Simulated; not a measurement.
# Be2K2F8Pb, PBE: a self-consistent calculation at fixed positions

Program: an electronic-structure code (development build), plane waves with its own PAW datasets. The cell is strained, with displaced atoms. It was generated, and needn't be a real material.

## Input

Lengths are in Å, energies in eV and positions fractional. Keys for the starting density, mixing and convergence are left out.

```yaml
crystal:
  lattice:
    - [5.553514, -0.001084, 0.004361]
    - [-2.777696, 4.80569, 0.001035]
    - [-2.771607, 1.606906, 6.959185]
  atoms:
    - { symbol: Be, position: [0.393097, 0.58448, 0.218614] }
    - { symbol: Be, position: [0.594194, 0.403238, 0.803574] }
    - { symbol: K, position: [0.209499, 0.784957, 0.627849] }
    - { symbol: K, position: [0.807534, 0.218806, 0.386595] }
    - { symbol: F, position: [0.337737, 0.667753, 0.003694] }
    - { symbol: F, position: [0.656835, 0.338565, 0.009201] }
    - { symbol: Pb, position: [0.967811, 0.972856, 0.005542] }
    - { symbol: F, position: [0.273914, 0.728312, 0.292044] }
    - { symbol: F, position: [0.262425, 0.252004, 0.27692] }
    - { symbol: F, position: [0.747769, 0.718238, 0.280669] }
    - { symbol: F, position: [0.723218, 0.269977, 0.704092] }
    - { symbol: F, position: [0.258769, 0.275614, 0.698102] }
    - { symbol: F, position: [0.690224, 0.721561, 0.712312] }
kpoints:
  mp_grid: { grid: [4, 4, 3], shift: [0.5, 0.5, 0.0] }
magnetization:
  spin_polarized: false
scf:
  occupations: { method: fermi_dirac }
  lower_state_search: "off"
hamiltonian:
  pseudopotentials: { kind: paw }
  xc: pbe
basis:
  ecutwfc: 420
```

## Result

- Free energy: -21650.2552 eV per cell, -1665.4042 eV per atom (its zero depends on the PAW datasets)
- Energy extrapolated to zero smearing: -21650.2552 eV per cell
- Valence electrons: 92
- k-points at the start of the run: 24
- Spin: not polarised

Electrons near each atom are the smooth valence density's integral over a sphere (radii in Å: Be 1.31, K 1.40, F 0.96, Pb 1.40). The spheres may overlap, only waves up to 11 Å⁻¹ are summed, and the values aren't ionic charges.

| Atom | Electrons |
|---|---|
| Be 1 | 5.45 |
| Be 2 | 5.73 |
| K 3 | 7.84 |
| K 4 | 7.84 |
| F 5 | 6.77 |
| F 6 | 6.79 |
| Pb 7 | 11.65 |
| F 8 | 6.74 |
| F 9 | 6.75 |
| F 10 | 6.73 |
| F 11 | 6.71 |
| F 12 | 6.74 |
| F 13 | 6.77 |

Long-wave Fourier components of the smooth valence density, as its integral over the cell times exp(-iG·r), in electrons:

| h k l | d, Å | Re | Im |
|---|---|---|---|
| 0 0 1 | 6.960 | 4.99 | -0.81 |
| 1 0 0 | 4.687 | 0.17 | 1.16 |
| 1 -1 -1 | 4.686 | 4.42 | 0.25 |
| 0 1 0 | 4.681 | -0.66 | 1.57 |
| 1 -1 0 | 4.369 | 6.37 | 0.87 |
| 0 1 1 | 4.367 | 6.01 | 2.25 |
| 1 0 -1 | 4.364 | 4.84 | 4.53 |
| 1 0 1 | 3.540 | -3.69 | -0.56 |
| 1 -1 -2 | 3.536 | -3.22 | 2.08 |
| 0 1 -1 | 3.533 | -2.37 | 2.91 |
| 0 0 2 | 3.480 | -11.4 | -3.83 |
| 1 -1 1 | 3.154 | 11.7 | -1.30 |
| 0 1 2 | 3.154 | 10.1 | 0.40 |
| 1 0 -2 | 3.150 | 11.9 | 0.95 |

This state isn't known to be the ground state.
